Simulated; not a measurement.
# Sc2O4Cu2, r2SCAN: a self-consistent calculation at fixed positions

Program: an electronic-structure code (development build), plane waves with its own PAW datasets. The cell matches entry 1531592 of the Crystallography Open Database, at 0.965 times its volume per atom.

## Input

Lengths are in Å, energies in eV and positions fractional. Keys for the starting density, mixing and convergence are left out.

```yaml
crystal:
  lattice:
    - [3.19866145, 0.0, 0.0]
    - [-1.59933072, 2.77012087, 0.0]
    - [0.0, 0.0, 11.23450151]
  atoms:
    - { symbol: Sc, position: [0.0, 0.0, 0.0] }
    - { symbol: Sc, position: [0.0, 0.0, 0.5] }
    - { symbol: O, position: [0.3333, 0.6667, 0.0894] }
    - { symbol: O, position: [0.6666, 0.3333, 0.5894] }
    - { symbol: O, position: [0.3333, 0.6667, 0.4106] }
    - { symbol: O, position: [0.6667, 0.3334, 0.9106] }
    - { symbol: Cu, position: [0.3333, 0.6667, 0.25] }
    - { symbol: Cu, position: [0.6666, 0.3333, 0.75] }
kpoints:
  mp_grid: { grid: [6, 6, 2], shift: [0.0, 0.0, 0.5] }
magnetization:
  spin_polarized: false
scf:
  occupations: { method: gaussian, width: 0.0317 }
hamiltonian:
  pseudopotentials: { kind: paw }
  xc: r2scan
basis:
  ecutwfc: 500
```

## Result

- Free energy: -19828.3364 eV per cell, -2478.5420 eV per atom (its zero depends on the PAW datasets)
- Energy extrapolated to zero smearing: -19828.3364 eV per cell
- Valence electrons: 84
- k-points at the start of the run: 36
- Spin: not polarised

Electrons near each atom are the smooth valence density's integral over a sphere (radii in Å: Sc 1.40, O 0.95, Cu 1.40). The spheres may overlap, only waves up to 11 Å⁻¹ are summed, and the values aren't ionic charges.

| Atom | Electrons |
|---|---|
| Sc 1 | 10.01 |
| Sc 2 | 10.01 |
| O 3 | 5.84 |
| O 4 | 5.84 |
| O 5 | 5.84 |
| O 6 | 5.84 |
| Cu 7 | 19.17 |
| Cu 8 | 19.17 |

Long-wave Fourier components of the smooth valence density, as its integral over the cell times exp(-iG·r), in electrons:

| h k l | d, Å | Re | Im |
|---|---|---|---|
| 0 0 2 | 5.617 | -7.14 | 0.00 |
| 0 0 4 | 2.809 | 29.5 | 0.00 |
| 1 0 0 | 2.770 | -10.9 | -0.01 |
| 1 -1 0 | 2.770 | -10.9 | -0.01 |
| 0 1 0 | 2.770 | -10.9 | 0.00 |
| 1 0 1 | 2.690 | -31.6 | -0.01 |
| 1 0 -1 | 2.690 | 31.6 | 0.01 |
| 1 -1 1 | 2.690 | 31.6 | 0.01 |
| 1 -1 -1 | 2.690 | -31.6 | -0.01 |
| 0 1 1 | 2.690 | 31.6 | 0.00 |
| 0 1 -1 | 2.690 | -31.6 | 0.00 |
| 1 0 2 | 2.484 | 20.4 | 0.01 |
| 1 0 -2 | 2.484 | 20.4 | 0.00 |
| 1 -1 2 | 2.484 | 20.4 | 0.00 |

This state isn't known to be the ground state.
